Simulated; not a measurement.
# Br2Zr, a composed functional: a self-consistent calculation at fixed positions

Program: an electronic-structure code (development build), plane waves with its own PAW datasets. The cell is a known structure type with other elements put in, then strained and with its atoms displaced. It was generated, and needn't be a real material.

## Input

Lengths are in Å, energies in eV and positions fractional. Keys for the starting density, mixing and convergence are left out.

```yaml
crystal:
  lattice:
    - [3.522983, -0.014769, -0.008182]
    - [-1.774282, 3.079401, 0.018753]
    - [-1.781384, 1.063729, 6.733301]
  atoms:
    - { symbol: Br, position: [0.407048, 0.566247, 0.264783] }
    - { symbol: Zr, position: [0.084632, 0.057398, 0.986727] }
    - { symbol: Br, position: [0.28345, 0.816094, 0.737275] }
kpoints:
  mp_grid: { grid: [6, 6, 3], shift: [0.5, 0.5, 0.5] }
magnetization:
  spin_polarized: false
scf:
  occupations: { method: fermi_dirac }
  lower_state_search: "off"
hamiltonian:
  pseudopotentials: { kind: paw }
  xc: { exchange: rpbe, correlation: pbe }
basis:
  ecutwfc: 420
```

## Result

- Free energy: -9772.8374 eV per cell, -3257.6125 eV per atom (its zero depends on the PAW datasets)
- Energy extrapolated to zero smearing: -9772.8361 eV per cell
- Valence electrons: 26
- k-points at the start of the run: 54
- Spin: not polarised

Electrons near each atom are the smooth valence density's integral over a sphere (radii in Å: Br 1.40, Zr 1.40). The spheres may overlap, only waves up to 11 Å⁻¹ are summed, and the values aren't ionic charges.

| Atom | Electrons |
|---|---|
| Br 1 | 6.20 |
| Zr 2 | 10.14 |
| Br 3 | 6.29 |

Long-wave Fourier components of the smooth valence density, as its integral over the cell times exp(-iG·r), in electrons:

| h k l | d, Å | Re | Im |
|---|---|---|---|
| 0 0 1 | 6.724 | 9.14 | 0.83 |
| 0 0 2 | 3.362 | -0.10 | 1.25 |
| 1 -1 -1 | 3.036 | 2.79 | 2.66 |
| 0 1 0 | 3.033 | 4.06 | 1.67 |
| 1 0 0 | 3.011 | 2.14 | -7.34 |
| 0 1 1 | 2.946 | 4.24 | 1.69 |
| 1 -1 0 | 2.927 | 4.40 | 0.70 |
| 1 0 -1 | 2.915 | 3.77 | -4.60 |
| 1 -1 -2 | 2.631 | 5.96 | -3.62 |
| 0 1 -1 | 2.612 | 5.60 | -5.20 |
| 1 0 1 | 2.608 | 5.52 | -0.53 |
| 0 1 2 | 2.455 | 5.37 | -3.63 |
| 1 -1 1 | 2.431 | 6.25 | -3.17 |
| 1 0 -2 | 2.430 | 5.30 | -0.02 |

This state isn't known to be the ground state.
